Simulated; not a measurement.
# Sb2Be2Na2Si4Ir4Ho4, PBE: a self-consistent calculation at fixed positions

Program: an electronic-structure code (development build), plane waves with its own PAW datasets. The cell is a stack of two films. It was generated, and needn't be a real material.

## Input

Lengths are in Å, energies in eV and positions fractional. Keys for the starting density, mixing and convergence are left out.

```yaml
crystal:
  lattice:
    - [8.509275, -0.015849, 0.004575]
    - [0.007865, -4.199549, 0.003123]
    - [0.005872, -0.008078, 10.948428]
  atoms:
    - { symbol: Sb, position: [0.715266, 0.840849, 0.18368] }
    - { symbol: Sb, position: [0.236162, 0.31827, 0.300085] }
    - { symbol: Be, position: [0.217633, 0.794807, 0.200501] }
    - { symbol: Be, position: [0.727351, 0.226611, 0.32392] }
    - { symbol: Na, position: [0.471652, 0.269355, 0.077379] }
    - { symbol: Na, position: [0.96859, 0.266276, 0.055625] }
    - { symbol: Si, position: [0.77373, 0.939345, 0.984533] }
    - { symbol: Si, position: [0.276578, 0.494044, 0.938758] }
    - { symbol: Si, position: [0.472848, 0.912288, 0.684049] }
    - { symbol: Si, position: [0.007428, 0.454974, 0.636503] }
    - { symbol: Ir, position: [0.467079, 0.915606, 0.89345] }
    - { symbol: Ir, position: [0.938031, 0.364654, 0.440211] }
    - { symbol: Ir, position: [0.831142, 0.869793, 0.628342] }
    - { symbol: Ir, position: [0.346017, 0.389304, 0.735057] }
    - { symbol: Ho, position: [0.083626, 0.814607, 0.798665] }
    - { symbol: Ho, position: [0.586775, 0.464867, 0.520618] }
    - { symbol: Ho, position: [0.208846, 0.869756, 0.508233] }
    - { symbol: Ho, position: [0.700512, 0.347603, 0.820135] }
kpoints:
  mp_grid: { grid: [2, 4, 2], shift: [0.0, 0.5, 0.5] }
magnetization:
  spin_polarized: false
scf:
  occupations: { method: fermi_dirac }
  lower_state_search: "off"
hamiltonian:
  pseudopotentials: { kind: paw }
  xc: pbe
basis:
  ecutwfc: 420
```

## Result

- Free energy: -111678.7220 eV per cell, -6204.3734 eV per atom (its zero depends on the PAW datasets)
- Energy extrapolated to zero smearing: -111677.3317 eV per cell
- Valence electrons: 220
- k-points at the start of the run: 8
- Spin: not polarised

Electrons near each atom are the smooth valence density's integral over a sphere (radii in Å: Sb 1.40, Be 1.31, Na 1.40, Si 1.40, Ir 1.40, Ho 1.40). The spheres may overlap, only waves up to 11 Å⁻¹ are summed, and the values aren't ionic charges.

| Atom | Electrons |
|---|---|
| Sb 1 | 13.35 |
| Sb 2 | 13.27 |
| Be 3 | 1.60 |
| Be 4 | 1.92 |
| Na 5 | 8.60 |
| Na 6 | 8.47 |
| Si 7 | 3.59 |
| Si 8 | 3.51 |
| Si 9 | 3.86 |
| Si 10 | 3.94 |
| Ir 11 | 16.08 |
| Ir 12 | 15.90 |
| Ir 13 | 15.90 |
| Ir 14 | 16.12 |
| Ho 15 | 19.19 |
| Ho 16 | 18.99 |
| Ho 17 | 18.97 |
| Ho 18 | 19.06 |

Long-wave Fourier components of the smooth valence density, as its integral over the cell times exp(-iG·r), in electrons:

| h k l | d, Å | Re | Im |
|---|---|---|---|
| 0 0 1 | 10.948 | -20.5 | 44.0 |
| 1 0 0 | 8.509 | -4.57 | 2.85 |
| 1 0 1 | 6.722 | -17.4 | -0.89 |
| 1 0 -1 | 6.715 | -17.3 | 13.7 |
| 0 0 2 | 5.474 | 0.70 | 8.85 |
| 1 0 2 | 4.606 | 14.6 | 6.79 |
| 1 0 -2 | 4.602 | -17.6 | 4.51 |
| 2 0 0 | 4.255 | -11.6 | -9.12 |
| 0 1 0 | 4.199 | -6.43 | -6.45 |
| 2 0 1 | 3.967 | 15.0 | 14.1 |
| 2 0 -1 | 3.964 | 15.7 | -2.57 |
| 0 1 1 | 3.923 | 0.45 | -5.30 |
| 0 1 -1 | 3.919 | 32.1 | -7.82 |
| 1 1 0 | 3.772 | 17.0 | 5.86 |

This state isn't known to be the ground state.
